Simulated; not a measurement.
# Cs2H6B6, PBE: a self-consistent calculation at fixed positions

Program: an electronic-structure code (development build), plane waves with its own PAW datasets. The cell is strained, with displaced atoms. It was generated, and needn't be a real material.

## Input

Lengths are in Å, energies in eV and positions fractional. Keys for the starting density, mixing and convergence are left out.

```yaml
crystal:
  lattice:
    - [0.032281, 4.776838, 4.832023]
    - [4.750689, -0.084964, 4.949268]
    - [4.682038, 4.825432, -0.016312]
  atoms:
    - { symbol: Cs, position: [0.256054, 0.24974, 0.246598] }
    - { symbol: Cs, position: [0.77135, 0.736011, 0.745752] }
    - { symbol: H, position: [0.752406, 0.244228, 0.244686] }
    - { symbol: H, position: [0.226834, 0.75919, 0.24511] }
    - { symbol: H, position: [0.241613, 0.761418, 0.756747] }
    - { symbol: H, position: [0.758607, 0.248932, 0.756223] }
    - { symbol: H, position: [0.247343, 0.230206, 0.765385] }
    - { symbol: H, position: [0.752527, 0.769481, 0.232657] }
    - { symbol: B, position: [0.882441, 0.1234, 0.118843] }
    - { symbol: B, position: [0.124463, 0.888763, 0.120779] }
    - { symbol: B, position: [0.138039, 0.878587, 0.869684] }
    - { symbol: B, position: [0.867177, 0.128671, 0.877024] }
    - { symbol: B, position: [0.117711, 0.128947, 0.873919] }
    - { symbol: B, position: [0.891191, 0.881831, 0.115415] }
kpoints:
  mp_grid: { grid: [4, 3, 3], shift: [0.0, 0.5, 0.0] }
magnetization:
  spin_polarized: false
scf:
  occupations: { method: cold, width: 0.0818 }
  lower_state_search: "off"
hamiltonian:
  pseudopotentials: { kind: paw }
  xc: pbe
basis:
  ecutwfc: 420
```

## Result

- Free energy: -12375.5548 eV per cell, -883.9682 eV per atom (its zero depends on the PAW datasets)
- Energy extrapolated to zero smearing: -12375.5548 eV per cell
- Valence electrons: 42
- k-points at the start of the run: 19
- Spin: not polarised

Electrons near each atom are the smooth valence density's integral over a sphere (radii in Å: Cs 1.40, H 0.66, B 1.15). The spheres may overlap, only waves up to 11 Å⁻¹ are summed, and the values aren't ionic charges.

| Atom | Electrons |
|---|---|
| Cs 1 | 6.68 |
| Cs 2 | 6.68 |
| H 3 | 0.81 |
| H 4 | 0.85 |
| H 5 | 0.88 |
| H 6 | 0.85 |
| H 7 | 0.83 |
| H 8 | 0.76 |
| B 9 | 4.02 |
| B 10 | 3.97 |
| B 11 | 3.89 |
| B 12 | 3.78 |
| B 13 | 3.91 |
| B 14 | 3.85 |

Long-wave Fourier components of the smooth valence density, as its integral over the cell times exp(-iG·r), in electrons:

| h k l | d, Å | Re | Im |
|---|---|---|---|
| 0 1 0 | 5.659 | 10.6 | -0.37 |
| 0 0 1 | 5.552 | 10.9 | 0.26 |
| 1 1 1 | 5.531 | 11.0 | -0.30 |
| 1 0 0 | 5.481 | 11.4 | -0.27 |
| 1 1 0 | 4.897 | 0.04 | 0.01 |
| 1 0 1 | 4.842 | -0.24 | 0.56 |
| 0 1 1 | 4.699 | -0.12 | -0.97 |
| 0 1 -1 | 3.491 | 10.1 | 0.02 |
| 1 2 1 | 3.426 | 9.84 | -0.08 |
| 2 1 1 | 3.397 | 9.56 | -1.24 |
| 1 -1 0 | 3.385 | 9.21 | -1.12 |
| 1 1 2 | 3.360 | 9.25 | 0.08 |
| 1 0 -1 | 3.356 | 9.36 | -0.69 |
| 1 2 0 | 2.980 | 2.35 | -0.14 |

This state isn't known to be the ground state.
